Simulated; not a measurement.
# TiSb, r2SCAN: a self-consistent calculation at fixed positions

Program: an electronic-structure code (development build), plane waves with its own PAW datasets. The cell is a known structure type with other elements put in, at an estimated volume. It was generated, and needn't be a real material.

## Input

Lengths are in Å, energies in eV and positions fractional. Keys for the starting density, mixing and convergence are left out.

```yaml
crystal:
  lattice:
    - [0.0, 2.86820741, 2.86820741]
    - [2.86820741, 0.0, 2.86820741]
    - [2.86820741, 2.86820741, 0.0]
  atoms:
    - { symbol: Ti, position: [0.0, 0.0, 0.0], spin: 1.0 }
    - { symbol: Sb, position: [0.5, 0.5, 0.5] }
kpoints:
  mp_grid: { grid: [5, 5, 5], shift: [0.0, 0.0, 0.0] }
magnetization:
  spin_polarized: true
scf:
  occupations: { method: fermi_dirac, width: 0.0287 }
  lower_state_search: "off"
hamiltonian:
  pseudopotentials: { kind: paw }
  xc: r2scan
basis:
  ecutwfc: 500
```

## Result

- Free energy: -9004.2324 eV per cell, -4502.1162 eV per atom (its zero depends on the PAW datasets)
- Energy extrapolated to zero smearing: -9004.2294 eV per cell
- Valence electrons: 27
- k-points at the start of the run: 10
- Spin: collinear
- Total spin moment of the cell: about 0.8 μB

Electrons near each atom are the smooth valence density's integral over a sphere (radii in Å: Ti 1.40, Sb 1.40). The spheres may overlap, only waves up to 11 Å⁻¹ are summed, and the values aren't ionic charges. The spin moments are the program's own, from other spheres that don't overlap.

| Atom | Electrons | Spin moment, μB |
|---|---|---|
| Ti 1 | 10.64 | 0.79 |
| Sb 2 | 13.31 | -0.07 |

Long-wave Fourier components of the smooth valence density, as the integral over the cell of the density times exp(-iG·r), in electrons:

| h k l | d, Å | Re | Im |
|---|---|---|---|
| 0 1 0 | 3.312 | -1.86 | 0.00 |
| 1 0 0 | 3.312 | -1.86 | 0.00 |
| 1 1 1 | 3.312 | -1.86 | 0.00 |
| 0 0 1 | 3.312 | -1.86 | 0.00 |
| 0 1 1 | 2.868 | 15.5 | 0.00 |
| 1 0 1 | 2.868 | 15.5 | 0.00 |
| 1 1 0 | 2.868 | 15.5 | 0.00 |
| 1 1 2 | 2.028 | 10.9 | 0.00 |
| 1 2 1 | 2.028 | 10.9 | 0.00 |
| 1 -1 0 | 2.028 | 10.9 | 0.00 |
| 2 1 1 | 2.028 | 10.9 | 0.00 |
| 0 1 -1 | 2.028 | 10.9 | 0.00 |
| 1 0 -1 | 2.028 | 10.9 | 0.00 |
| 0 2 1 | 1.730 | -0.83 | 0.00 |

This state isn't known to be the ground state.
